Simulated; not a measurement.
# In3Tm3Pt3, a composed functional: a self-consistent calculation at fixed positions

Program: an electronic-structure code (development build), plane waves with its own PAW datasets. The cell is a known structure type with other elements put in, then strained and with its atoms displaced. It was generated, and needn't be a real material.

## Input

Lengths are in Å, energies in eV and positions fractional. Keys for the starting density, mixing and convergence are left out.

```yaml
crystal:
  lattice:
    - [3.754883, 6.677866, 0.096756]
    - [-3.647356, 6.615786, 0.26931]
    - [-0.087643, 0.107347, 3.712891]
  atoms:
    - { symbol: In, position: [0.225898, 0.737943, 0.947853] }
    - { symbol: In, position: [0.742343, 0.003349, 0.005236] }
    - { symbol: In, position: [0.996553, 0.239406, 0.990513] }
    - { symbol: Tm, position: [0.627064, 0.419165, 0.519026] }
    - { symbol: Tm, position: [0.415109, 0.984591, 0.539294] }
    - { symbol: Tm, position: [0.01902, 0.577843, 0.509277] }
    - { symbol: Pt, position: [0.386055, 0.32508, 0.997491] }
    - { symbol: Pt, position: [0.65184, 0.671783, 0.990669] }
    - { symbol: Pt, position: [0.00227, 0.008432, 0.544532] }
kpoints:
  mp_grid: { grid: [3, 3, 5], shift: [0.0, 0.5, 0.0] }
magnetization:
  spin_polarized: false
scf:
  occupations: { method: fermi_dirac, width: 0.1421 }
  lower_state_search: "off"
hamiltonian:
  pseudopotentials: { kind: paw }
  xc: { exchange: rpw86, correlation: none }
basis:
  ecutwfc: 420
```

## Result

- Free energy: -92743.5219 eV per cell, -10304.8358 eV per atom (its zero depends on the PAW datasets)
- Energy extrapolated to zero smearing: -92742.6224 eV per cell
- Valence electrons: 162
- k-points at the start of the run: 23
- Spin: not polarised

Electrons near each atom are the smooth valence density's integral over a sphere (radii in Å: In 1.40, Tm 1.40, Pt 1.40). The spheres may overlap, only waves up to 11 Å⁻¹ are summed, and the values aren't ionic charges.

| Atom | Electrons |
|---|---|
| In 1 | 11.95 |
| In 2 | 11.82 |
| In 3 | 11.87 |
| Tm 4 | 21.12 |
| Tm 5 | 21.04 |
| Tm 6 | 20.96 |
| Pt 7 | 17.14 |
| Pt 8 | 17.19 |
| Pt 9 | 17.48 |

Long-wave Fourier components of the smooth valence density, as its integral over the cell times exp(-iG·r), in electrons:

| h k l | d, Å | Re | Im |
|---|---|---|---|
| 1 1 0 | 6.638 | 2.80 | -3.60 |
| 1 0 0 | 6.512 | -4.67 | 4.54 |
| 0 1 0 | 6.410 | -3.47 | 0.41 |
| 2 1 0 | 3.829 | 17.6 | 19.2 |
| 1 2 0 | 3.767 | 4.46 | -19.2 |
| 0 0 1 | 3.705 | -12.3 | 15.1 |
| 1 -1 0 | 3.698 | 0.73 | -16.3 |
| 2 2 0 | 3.319 | 9.91 | -4.88 |
| 1 1 1 | 3.317 | 2.53 | 11.6 |
| 0 1 1 | 3.308 | -3.54 | 2.45 |
| 2 0 0 | 3.256 | 25.3 | -8.60 |
| 1 0 -1 | 3.240 | -12.3 | 1.33 |
| 0 2 0 | 3.205 | 24.2 | -0.57 |
| 1 0 1 | 3.201 | -5.86 | 0.73 |

This state isn't known to be the ground state.
